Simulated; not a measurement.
# MoO6CoSr2, r2SCAN: a self-consistent calculation at fixed positions

Program: an electronic-structure code (development build), plane waves with its own PAW datasets. The cell is strained, with displaced atoms. It was generated, and needn't be a real material.

## Input

Lengths are in Å, energies in eV and positions fractional. Keys for the starting density, mixing and convergence are left out.

```yaml
crystal:
  lattice:
    - [-0.007801, 3.831959, 3.930047]
    - [3.990385, -0.035813, 3.958059]
    - [3.976861, 3.846448, -0.02229]
  atoms:
    - { symbol: Mo, position: [0.982055, 0.980711, 0.999567] }
    - { symbol: O, position: [0.693841, 0.274125, 0.301289] }
    - { symbol: O, position: [0.229276, 0.771139, 0.25458] }
    - { symbol: O, position: [0.243524, 0.744267, 0.730649] }
    - { symbol: O, position: [0.736311, 0.257889, 0.751213] }
    - { symbol: O, position: [0.231372, 0.253665, 0.74626] }
    - { symbol: O, position: [0.684168, 0.784609, 0.271165] }
    - { symbol: Co, position: [0.475108, 0.472193, 0.513166] }
    - { symbol: Sr, position: [0.259939, 0.217473, 0.260756] }
    - { symbol: Sr, position: [0.797491, 0.744838, 0.751031] }
kpoints:
  mp_grid: { grid: [4, 4, 4], shift: [0.0, 0.0, 0.0] }
magnetization:
  spin_polarized: false
scf:
  occupations: { method: gaussian, width: 0.0119 }
  lower_state_search: "off"
hamiltonian:
  pseudopotentials: { kind: paw }
  xc: r2scan
basis:
  ecutwfc: 500
```

## Result

- Free energy: -20627.2227 eV per cell, -2062.7223 eV per atom (its zero depends on the PAW datasets)
- Energy extrapolated to zero smearing: -20627.2223 eV per cell
- Valence electrons: 87
- k-points at the start of the run: 36
- Spin: not polarised

Electrons near each atom are the smooth valence density's integral over a sphere (radii in Å: Mo 1.40, O 0.95, Co 1.39, Sr 1.40). The spheres may overlap, only waves up to 11 Å⁻¹ are summed, and the values aren't ionic charges.

| Atom | Electrons |
|---|---|
| Mo 1 | 13.09 |
| O 2 | 5.82 |
| O 3 | 5.74 |
| O 4 | 5.73 |
| O 5 | 5.75 |
| O 6 | 5.75 |
| O 7 | 5.71 |
| Co 8 | 18.29 |
| Sr 9 | 8.08 |
| Sr 10 | 8.10 |

Long-wave Fourier components of the smooth valence density, as the integral over the cell of the density times exp(-iG·r), in electrons:

| h k l | d, Å | Re | Im |
|---|---|---|---|
| 0 1 0 | 4.571 | -2.44 | -1.30 |
| 0 0 1 | 4.550 | -7.94 | 1.51 |
| 1 0 0 | 4.527 | -5.53 | -2.09 |
| 1 1 1 | 4.514 | -8.15 | -1.03 |
| 0 1 1 | 3.987 | 21.6 | 0.11 |
| 1 1 0 | 3.955 | 20.7 | 7.58 |
| 1 0 1 | 3.857 | 21.3 | 6.90 |
| 1 2 1 | 2.810 | 17.3 | 7.25 |
| 1 0 -1 | 2.806 | 19.8 | -1.57 |
| 1 -1 0 | 2.780 | 18.2 | -3.48 |
| 0 1 -1 | 2.779 | 18.1 | 6.76 |
| 1 1 2 | 2.765 | 18.6 | 3.49 |
| 2 1 1 | 2.744 | 16.8 | 2.97 |
| 0 2 1 | 2.403 | -0.29 | -3.00 |

This state isn't known to be the ground state. Spin polarisation was switched off, and a magnetic state may lie much lower.
